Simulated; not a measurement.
# Sn4I16, PBE: a self-consistent calculation at fixed positions

Program: an electronic-structure code (development build), plane waves with its own PAW datasets. The cell is a crystal's, with a point defect. It was generated, and needn't be a real material.

## Input

Lengths are in Å, energies in eV and positions fractional. Keys for the starting density, mixing and convergence are left out.

```yaml
crystal:
  lattice:
    - [5.699908, 0.162964, -6.052958]
    - [0.168863, 12.036531, -0.157065]
    - [6.120853, 0.005899, 6.473903]
  atoms:
    - { symbol: Sn, position: [0.003784, 5.9e-05, 0.996833] }
    - { symbol: Sn, position: [0.993389, 0.501396, 0.006074] }
    - { symbol: I, position: [0.498689, 0.005995, 0.495135] }
    - { symbol: Sn, position: [0.501032, 0.496171, 0.504007] }
    - { symbol: I, position: [0.002033, 0.124566, 0.252549] }
    - { symbol: I, position: [0.996247, 0.627927, 0.244206] }
    - { symbol: I, position: [0.498285, 0.123584, 0.751141] }
    - { symbol: I, position: [0.50178, 0.623982, 0.748277] }
    - { symbol: I, position: [0.256624, 0.377831, 0.498659] }
    - { symbol: I, position: [0.250359, 0.878683, 0.500154] }
    - { symbol: I, position: [0.749456, 0.373508, 0.006394] }
    - { symbol: I, position: [0.747078, 0.88153, 0.997866] }
    - { symbol: I, position: [0.253085, 0.368801, 0.002347] }
    - { symbol: I, position: [0.241802, 0.870078, 0.999103] }
    - { symbol: I, position: [0.73927, 0.372262, 0.496386] }
    - { symbol: I, position: [0.746228, 0.879189, 0.501131] }
    - { symbol: I, position: [0.996543, 0.127144, 0.757172] }
    - { symbol: I, position: [0.995588, 0.621125, 0.756678] }
    - { symbol: I, position: [0.494295, 0.124518, 0.255997] }
    - { symbol: Sn, position: [0.488973, 0.623046, 0.262122] }
kpoints:
  mp_grid: { grid: [2, 2, 2], shift: [0.0, 0.0, 0.0] }
magnetization:
  spin_polarized: false
scf:
  occupations: { method: fermi_dirac }
  lower_state_search: "off"
hamiltonian:
  pseudopotentials: { kind: paw }
  xc: pbe
total_charge: 2
basis:
  ecutwfc: 420
```

## Result

- Free energy: -144310.5450 eV per cell, -7215.5273 eV per atom (its zero depends on the PAW datasets)
- Energy extrapolated to zero smearing: -144310.5037 eV per cell
- Valence electrons: 326
- k-points at the start of the run: 8
- Spin: not polarised

Electrons near each atom are the smooth valence density's integral over a sphere (radii in Å: Sn 1.40, I 1.40). The spheres may overlap, only waves up to 11 Å⁻¹ are summed, and the values aren't ionic charges.

| Atom | Electrons |
|---|---|
| Sn 1 | 12.37 |
| Sn 2 | 12.31 |
| I 3 | 15.14 |
| Sn 4 | 12.59 |
| I 5 | 15.05 |
| I 6 | 15.07 |
| I 7 | 15.02 |
| I 8 | 15.06 |
| I 9 | 15.13 |
| I 10 | 15.05 |
| I 11 | 15.08 |
| I 12 | 15.09 |
| I 13 | 15.06 |
| I 14 | 15.15 |
| I 15 | 15.17 |
| I 16 | 15.09 |
| I 17 | 15.08 |
| I 18 | 15.06 |
| I 19 | 15.05 |
| Sn 20 | 11.95 |

Long-wave Fourier components of the smooth valence density, as its integral over the cell times exp(-iG·r), in electrons:

| h k l | d, Å | Re | Im |
|---|---|---|---|
| 0 1 0 | 12.030 | 5.94 | -4.55 |
| 0 0 1 | 8.894 | -2.61 | 1.96 |
| 1 0 0 | 8.296 | -1.53 | -0.35 |
| 0 1 1 | 7.162 | -5.44 | -0.51 |
| 0 1 -1 | 7.141 | 0.58 | 2.87 |
| 1 1 0 | 6.957 | -2.98 | 3.78 |
| 1 -1 0 | 6.709 | -3.67 | -4.90 |
| 1 0 -1 | 6.250 | 57.1 | 3.77 |
| 0 2 0 | 6.015 | 50.9 | 2.18 |
| 1 0 1 | 5.898 | 53.2 | -2.72 |
| 1 1 -1 | 5.609 | -1.12 | -2.77 |
| 1 -1 -1 | 5.486 | 4.50 | -3.75 |
| 1 1 1 | 5.359 | 3.58 | 1.44 |
| 1 -1 1 | 5.235 | -1.89 | 2.90 |

This state isn't known to be the ground state.
